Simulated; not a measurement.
# As4Ge2Mg2, a composed functional: a self-consistent calculation at fixed positions

Program: an electronic-structure code (development build), plane waves with its own PAW datasets. The cell is a known structure type with other elements put in, then strained and with its atoms displaced. It was generated, and needn't be a real material.

## Input

Lengths are in Å, energies in eV and positions fractional. Keys for the starting density, mixing and convergence are left out.

```yaml
crystal:
  lattice:
    - [-0.039831, 5.573909, -0.084702]
    - [5.700481, -0.039831, 0.021474]
    - [2.809211, 2.850321, -5.536529]
  atoms:
    - { symbol: As, position: [0.405772, 0.377952, 0.755801] }
    - { symbol: As, position: [0.633236, 0.144344, 0.227974] }
    - { symbol: As, position: [0.851663, 0.884437, 0.742929] }
    - { symbol: As, position: [0.143738, 0.67281, 0.16996] }
    - { symbol: Ge, position: [0.492095, 0.527236, 0.020633] }
    - { symbol: Ge, position: [0.199064, 0.732239, 0.511561] }
    - { symbol: Mg, position: [0.999025, 0.978457, 0.034571] }
    - { symbol: Mg, position: [0.795424, 0.246171, 0.472796] }
kpoints:
  mp_grid: { grid: [4, 4, 3], shift: [0.5, 0.0, 0.5] }
magnetization:
  spin_polarized: false
scf:
  occupations: { method: fermi_dirac }
  lower_state_search: "off"
hamiltonian:
  pseudopotentials: { kind: paw }
  xc: { exchange: { pbe: 0.68, b88: 0.32 }, correlation: lyp }
basis:
  ecutwfc: 420
```

## Result

- Free energy: -31883.0644 eV per cell, -3985.3831 eV per atom (its zero depends on the PAW datasets)
- Energy extrapolated to zero smearing: -31883.0552 eV per cell
- Valence electrons: 108
- k-points at the start of the run: 24
- Spin: not polarised

Electrons near each atom are the smooth valence density's integral over a sphere (radii in Å: As 1.40, Ge 1.40, Mg 1.40). The spheres may overlap, only waves up to 11 Å⁻¹ are summed, and the values aren't ionic charges.

| Atom | Electrons |
|---|---|
| As 1 | 14.13 |
| As 2 | 14.25 |
| As 3 | 14.44 |
| As 4 | 14.72 |
| Ge 5 | 13.43 |
| Ge 6 | 12.86 |
| Mg 7 | 9.81 |
| Mg 8 | 9.39 |

Long-wave Fourier components of the smooth valence density, as its integral over the cell times exp(-iG·r), in electrons:

| h k l | d, Å | Re | Im |
|---|---|---|---|
| 0 0 1 | 5.503 | 7.90 | -2.27 |
| 0 1 0 | 5.077 | -2.12 | 7.34 |
| 0 1 1 | 5.046 | -6.29 | 0.44 |
| 1 0 1 | 5.033 | -7.96 | -3.49 |
| 1 0 0 | 4.911 | -0.88 | -1.06 |
| 1 -1 0 | 4.012 | -0.01 | -1.12 |
| 1 1 1 | 3.957 | 0.81 | -4.56 |
| 1 -1 1 | 3.284 | 25.0 | 38.7 |
| 1 1 2 | 3.238 | 39.3 | -42.5 |
| 1 -1 -1 | 3.201 | 29.0 | -38.1 |
| 1 1 0 | 3.188 | 40.6 | 42.9 |
| 1 0 2 | 3.107 | 0.29 | -13.7 |
| 0 1 -1 | 3.095 | -2.43 | 4.82 |
| 0 1 2 | 3.075 | 3.80 | 9.23 |

This state isn't known to be the ground state.
